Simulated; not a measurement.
# Au8In4Zr2, r2SCAN: a self-consistent calculation at fixed positions

Program: an electronic-structure code (development build), plane waves with its own PAW datasets. The cell is a known structure type with other elements put in, then strained and with its atoms displaced. It was generated, and needn't be a real material.

## Input

Lengths are in Å, energies in eV and positions fractional. Keys for the starting density, mixing and convergence are left out.

```yaml
crystal:
  lattice:
    - [-4.023122, 4.142703, 3.924598]
    - [4.071197, -4.113143, 3.943774]
    - [4.007199, 4.09722, -3.893981]
  atoms:
    - { symbol: Au, position: [0.986528, 0.485444, 0.810418] }
    - { symbol: Au, position: [0.499903, 0.707577, 0.498781] }
    - { symbol: Au, position: [0.665138, 0.179581, 0.182782] }
    - { symbol: Au, position: [0.173512, 0.978693, 0.488462] }
    - { symbol: Au, position: [0.520276, 0.305184, 0.497743] }
    - { symbol: Au, position: [0.030189, 0.529232, 0.213212] }
    - { symbol: Au, position: [0.812135, 0.019498, 0.477173] }
    - { symbol: Au, position: [0.313725, 0.804264, 0.777249] }
    - { symbol: In, position: [0.640404, 0.128608, 0.791329] }
    - { symbol: In, position: [0.160783, 0.356214, 0.495391] }
    - { symbol: In, position: [0.327008, 0.834179, 0.20696] }
    - { symbol: In, position: [0.87217, 0.65075, 0.525622] }
    - { symbol: Zr, position: [0.233433, 0.239122, 0.995069] }
    - { symbol: Zr, position: [0.758276, 0.716499, 0.997793] }
kpoints:
  mp_grid: { grid: [3, 3, 3], shift: [0.5, 0.5, 0.5] }
magnetization:
  spin_polarized: false
scf:
  occupations: { method: fermi_dirac, width: 0.0108 }
  lower_state_search: "off"
hamiltonian:
  pseudopotentials: { kind: paw }
  xc: r2scan
basis:
  ecutwfc: 500
```

## Result

- Free energy: -136143.2025 eV per cell, -9724.5145 eV per atom (its zero depends on the PAW datasets)
- Energy extrapolated to zero smearing: -136143.2024 eV per cell
- Valence electrons: 228
- k-points at the start of the run: 14
- Spin: not polarised

Electrons near each atom are the smooth valence density's integral over a sphere (radii in Å: Au 1.40, In 1.40, Zr 1.40). The spheres may overlap, only waves up to 11 Å⁻¹ are summed, and the values aren't ionic charges.

| Atom | Electrons |
|---|---|
| Au 1 | 18.26 |
| Au 2 | 18.27 |
| Au 3 | 18.16 |
| Au 4 | 18.29 |
| Au 5 | 18.19 |
| Au 6 | 18.34 |
| Au 7 | 18.20 |
| Au 8 | 18.27 |
| In 9 | 11.87 |
| In 10 | 11.77 |
| In 11 | 11.96 |
| In 12 | 11.79 |
| Zr 13 | 9.69 |
| Zr 14 | 9.73 |

Long-wave Fourier components of the smooth valence density, as its integral over the cell times exp(-iG·r), in electrons:

| h k l | d, Å | Re | Im |
|---|---|---|---|
| 1 -1 0 | 5.780 | -45.5 | -2.38 |
| 0 0 1 | 5.757 | -43.2 | -1.56 |
| 1 0 0 | 5.712 | 1.71 | -2.55 |
| 0 1 0 | 5.671 | 1.28 | 4.33 |
| 0 1 -1 | 5.669 | -3.79 | -1.04 |
| 1 0 -1 | 5.602 | 3.40 | 2.54 |
| 1 -1 1 | 4.120 | -27.8 | -2.78 |
| 1 -1 -1 | 4.039 | -26.7 | -0.92 |
| 1 1 -1 | 3.934 | -35.7 | 3.33 |
| 1 0 1 | 3.337 | 12.4 | 0.40 |
| 2 -1 0 | 3.332 | -9.28 | -0.93 |
| 1 -2 1 | 3.329 | -19.0 | -6.17 |
| 1 -2 0 | 3.308 | 15.0 | 4.85 |
| 0 1 1 | 3.307 | -18.3 | -5.06 |

This state isn't known to be the ground state.
